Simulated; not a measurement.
# Cu2Te4Ga2, PBE: a self-consistent calculation at fixed positions

Program: an electronic-structure code (development build), plane waves with its own PAW datasets. The cell is strained, with displaced atoms. It was generated, and needn't be a real material.

## Input

Lengths are in Å, energies in eV and positions fractional. Keys for the starting density, mixing and convergence are left out.

```yaml
crystal:
  lattice:
    - [0.029977, 6.107135, 0.120246]
    - [6.144347, 0.029977, -0.034719]
    - [3.121655, 2.949092, -5.93017]
  atoms:
    - { symbol: Cu, position: [0.006661, 0.997743, 0.002419] }
    - { symbol: Cu, position: [0.746607, 0.251641, 0.50479] }
    - { symbol: Te, position: [0.376385, 0.383253, 0.741722] }
    - { symbol: Te, position: [0.621978, 0.120375, 0.248442] }
    - { symbol: Te, position: [0.862971, 0.87081, 0.751484] }
    - { symbol: Te, position: [0.112784, 0.615037, 0.261725] }
    - { symbol: Ga, position: [0.501518, 0.508073, 0.988786] }
    - { symbol: Ga, position: [0.248374, 0.753928, 0.498131] }
kpoints:
  mp_grid: { grid: [3, 4, 3], shift: [0.5, 0.5, 0.0] }
magnetization:
  spin_polarized: false
scf:
  occupations: { method: fermi_dirac }
  lower_state_search: "off"
hamiltonian:
  pseudopotentials: { kind: paw }
  xc: pbe
basis:
  ecutwfc: 420
```

## Result

- Free energy: -48738.2116 eV per cell, -6092.2764 eV per atom (its zero depends on the PAW datasets)
- Energy extrapolated to zero smearing: -48738.2108 eV per cell
- Valence electrons: 128
- k-points at the start of the run: 18
- Spin: not polarised

Electrons near each atom are the smooth valence density's integral over a sphere (radii in Å: Cu 1.40, Te 1.40, Ga 1.40). The spheres may overlap, only waves up to 11 Å⁻¹ are summed, and the values aren't ionic charges.

| Atom | Electrons |
|---|---|
| Cu 1 | 18.44 |
| Cu 2 | 18.52 |
| Te 3 | 14.23 |
| Te 4 | 14.19 |
| Te 5 | 14.22 |
| Te 6 | 14.21 |
| Ga 7 | 12.06 |
| Ga 8 | 12.09 |

Long-wave Fourier components of the smooth valence density, as the integral over the cell of the density times exp(-iG·r), in electrons:

| h k l | d, Å | Re | Im |
|---|---|---|---|
| 0 0 1 | 5.969 | -1.47 | 0.94 |
| 1 0 0 | 5.524 | 5.49 | 6.77 |
| 0 1 1 | 5.489 | 6.94 | 5.18 |
| 0 1 0 | 5.437 | 5.15 | -4.82 |
| 1 0 1 | 5.349 | 5.19 | -7.71 |
| 1 1 1 | 4.352 | 0.00 | 0.22 |
| 1 -1 0 | 4.308 | -0.04 | -0.33 |
| 1 -1 -1 | 3.555 | 52.1 | -42.5 |
| 1 1 0 | 3.551 | 48.4 | 41.7 |
| 1 1 2 | 3.483 | 52.3 | -43.0 |
| 1 -1 1 | 3.435 | 49.3 | 42.1 |
| 1 0 -1 | 3.396 | 6.54 | -3.37 |
| 0 1 2 | 3.358 | 3.42 | -7.46 |
| 0 1 -1 | 3.322 | 7.09 | 7.55 |

This state isn't known to be the ground state.
